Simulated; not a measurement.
# NiTiSb, BLYP: a self-consistent calculation at fixed positions

Program: an electronic-structure code (development build), plane waves with its own PAW datasets. The cell is strained, with displaced atoms. It was generated, and needn't be a real material.

## Input

Lengths are in Å, energies in eV and positions fractional. Keys for the starting density, mixing and convergence are left out.

```yaml
crystal:
  lattice:
    - [-0.002747, 3.00334, 2.998721]
    - [2.98617, 0.008182, 2.987792]
    - [3.000595, 3.006836, -0.006243]
  atoms:
    - { symbol: Ni, position: [0.980605, 0.984439, 0.038554] }
    - { symbol: Ti, position: [0.263416, 0.256502, 0.221424] }
    - { symbol: Sb, position: [0.73806, 0.747456, 0.756699] }
kpoints:
  mp_grid: { grid: [5, 5, 5], shift: [0.0, 0.0, 0.0] }
magnetization:
  spin_polarized: false
scf:
  occupations: { method: tetrahedron }
hamiltonian:
  pseudopotentials: { kind: paw }
  xc: blyp
basis:
  ecutwfc: 420
```

## Result

- Free energy: -14856.6259 eV per cell, -4952.2086 eV per atom (its zero depends on the PAW datasets)
- Valence electrons: 45
- k-points at the start of the run: 63
- Spin: not polarised

Electrons near each atom are the smooth valence density's integral over a sphere (radii in Å: Ni 1.38, Ti 1.40, Sb 1.40). The spheres may overlap, only waves up to 11 Å⁻¹ are summed, and the values aren't ionic charges.

| Atom | Electrons |
|---|---|
| Ni 1 | 18.07 |
| Ti 2 | 10.89 |
| Sb 3 | 13.41 |

Long-wave Fourier components of the smooth valence density, as its integral over the cell times exp(-iG·r), in electrons:

| h k l | d, Å | Re | Im |
|---|---|---|---|
| 0 0 1 | 3.470 | 16.0 | -1.56 |
| 1 0 0 | 3.465 | 13.0 | 3.62 |
| 1 1 1 | 3.461 | 14.6 | -2.17 |
| 0 1 0 | 3.448 | 14.0 | 3.27 |
| 1 0 1 | 3.001 | -2.58 | -2.65 |
| 1 1 0 | 2.996 | -2.74 | 3.12 |
| 0 1 1 | 2.995 | -2.57 | -2.77 |
| 1 0 -1 | 2.124 | 21.5 | 3.29 |
| 1 1 2 | 2.124 | 22.0 | -1.63 |
| 2 1 1 | 2.122 | 22.3 | 1.71 |
| 0 1 -1 | 2.119 | 21.7 | 2.89 |
| 1 -1 0 | 2.116 | 22.4 | 0.41 |
| 1 2 1 | 2.112 | 22.3 | 1.30 |
| 1 0 2 | 1.811 | 7.66 | -4.45 |

This state isn't known to be the ground state.
